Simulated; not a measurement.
# Ir4Nd2, PBE: a self-consistent calculation at fixed positions

Program: an electronic-structure code (development build), plane waves with its own PAW datasets. The cell is a known structure type with other elements put in, at an estimated volume. It was generated, and needn't be a real material.

## Input

Lengths are in Å, energies in eV and positions fractional. Keys for the starting density, mixing and convergence are left out.

```yaml
crystal:
  lattice:
    - [0.0, 3.796894, 3.796894]
    - [3.796894, 0.0, 3.796894]
    - [3.796894, 3.796894, 0.0]
  atoms:
    - { symbol: Ir, position: [0.625, 0.625, 0.625] }
    - { symbol: Ir, position: [0.125, 0.625, 0.625] }
    - { symbol: Ir, position: [0.625, 0.625, 0.125] }
    - { symbol: Ir, position: [0.625, 0.125, 0.625] }
    - { symbol: Nd, position: [0.0, 0.0, 0.0] }
    - { symbol: Nd, position: [0.25, 0.25, 0.25] }
kpoints:
  mp_grid: { grid: [4, 4, 4], shift: [0.0, 0.0, 0.0] }
magnetization:
  spin_polarized: false
scf:
  occupations: { method: gaussian, width: 0.0191 }
  lower_state_search: "off"
hamiltonian:
  pseudopotentials: { kind: paw }
  xc: pbe
basis:
  ecutwfc: 420
```

## Result

- Free energy: -62404.4831 eV per cell, -10400.7472 eV per atom (its zero depends on the PAW datasets)
- Energy extrapolated to zero smearing: -62404.4808 eV per cell
- Valence electrons: 96
- k-points at the start of the run: 8
- Spin: not polarised

Electrons near each atom are the smooth valence density's integral over a sphere (radii in Å: Ir 1.40, Nd 1.40). The spheres may overlap, only waves up to 11 Å⁻¹ are summed, and the values aren't ionic charges.

| Atom | Electrons |
|---|---|
| Ir 1 | 16.10 |
| Ir 2 | 16.10 |
| Ir 3 | 16.10 |
| Ir 4 | 16.10 |
| Nd 5 | 11.66 |
| Nd 6 | 11.66 |

Long-wave Fourier components of the smooth valence density, as its integral over the cell times exp(-iG·r), in electrons:

| h k l | d, Å | Re | Im |
|---|---|---|---|
| 0 0 1 | 4.384 | -9.01 | 9.01 |
| 0 1 0 | 4.384 | -9.01 | 9.01 |
| 1 0 0 | 4.384 | -9.01 | 9.01 |
| 1 1 1 | 4.384 | -9.01 | -9.01 |
| 0 1 -1 | 2.685 | 11.0 | 0.00 |
| 1 0 -1 | 2.685 | 11.0 | 0.00 |
| 1 1 2 | 2.685 | 11.0 | 0.00 |
| 1 2 1 | 2.685 | 11.0 | 0.00 |
| 1 -1 0 | 2.685 | 11.0 | 0.00 |
| 2 1 1 | 2.685 | 11.0 | 0.00 |
| 0 1 2 | 2.290 | 14.3 | 14.3 |
| 0 2 1 | 2.290 | 14.3 | 14.3 |
| 1 0 2 | 2.290 | 14.3 | 14.3 |
| 1 1 -1 | 2.290 | 14.3 | -14.3 |

This state isn't known to be the ground state.
